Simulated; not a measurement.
# Ti4C3, r2SCAN: a self-consistent calculation at fixed positions

Program: an electronic-structure code (development build), plane waves with its own PAW datasets. The cell is a crystal's, with a point defect. It was generated, and needn't be a real material.

## Input

Lengths are in Å, energies in eV and positions fractional. Keys for the starting density, mixing and convergence are left out.

```yaml
crystal:
  lattice:
    - [-4.145294, -0.029875, -0.074422]
    - [0.074422, 0.038324, 4.23639]
    - [2.139733, 4.14309, 2.19373]
  atoms:
    - { symbol: Ti, position: [0.028442, 0.017108, 0.983091] }
    - { symbol: Ti, position: [0.501733, 0.509612, 0.989534] }
    - { symbol: Ti, position: [0.740032, 0.73136, 0.505426] }
    - { symbol: Ti, position: [0.262663, 0.243257, 0.504898] }
    - { symbol: C, position: [0.752065, 0.248014, 0.487915] }
    - { symbol: C, position: [0.0097, 0.512245, 0.018115] }
    - { symbol: C, position: [0.494473, 0.995845, 0.999439] }
kpoints:
  mp_grid: { grid: [5, 5, 5], shift: [0.5, 0.0, 0.0] }
magnetization:
  spin_polarized: false
scf:
  occupations: { method: methfessel_paxton, width: 0.0595 }
  lower_state_search: "off"
hamiltonian:
  pseudopotentials: { kind: paw }
  xc: r2scan
basis:
  ecutwfc: 500
```

## Result

- Free energy: -10777.1045 eV per cell, -1539.5864 eV per atom (its zero depends on the PAW datasets)
- Energy extrapolated to zero smearing: -10777.1046 eV per cell
- Valence electrons: 60
- k-points at the start of the run: 63
- Spin: not polarised

Electrons near each atom are the smooth valence density's integral over a sphere (radii in Å: Ti 1.40, C 1.06). The spheres may overlap, only waves up to 11 Å⁻¹ are summed, and the values aren't ionic charges.

| Atom | Electrons |
|---|---|
| Ti 1 | 11.91 |
| Ti 2 | 11.80 |
| Ti 3 | 11.54 |
| Ti 4 | 11.75 |
| C 5 | 4.14 |
| C 6 | 4.13 |
| C 7 | 4.18 |

Long-wave Fourier components of the smooth valence density, as its integral over the cell times exp(-iG·r), in electrons:

| h k l | d, Å | Re | Im |
|---|---|---|---|
| 0 0 1 | 4.108 | 3.05 | 1.57 |
| 0 1 1 | 3.791 | 0.42 | 3.60 |
| 0 1 0 | 3.736 | -0.62 | -3.10 |
| 1 0 -1 | 3.720 | 0.66 | -4.58 |
| 1 0 0 | 3.679 | -1.30 | 1.20 |
| 1 -1 -1 | 3.015 | -2.51 | -1.23 |
| 1 1 0 | 2.910 | -2.48 | -3.39 |
| 1 -1 -2 | 2.458 | 18.4 | -2.64 |
| 1 -1 0 | 2.404 | 18.2 | -1.20 |
| 1 1 1 | 2.378 | 18.0 | -0.45 |
| 1 1 -1 | 2.372 | 17.4 | -1.79 |
| 0 1 2 | 2.319 | -0.03 | -0.84 |
| 1 0 -2 | 2.300 | -0.97 | 0.39 |
| 0 1 -1 | 2.281 | 0.47 | 1.12 |

This state isn't known to be the ground state.
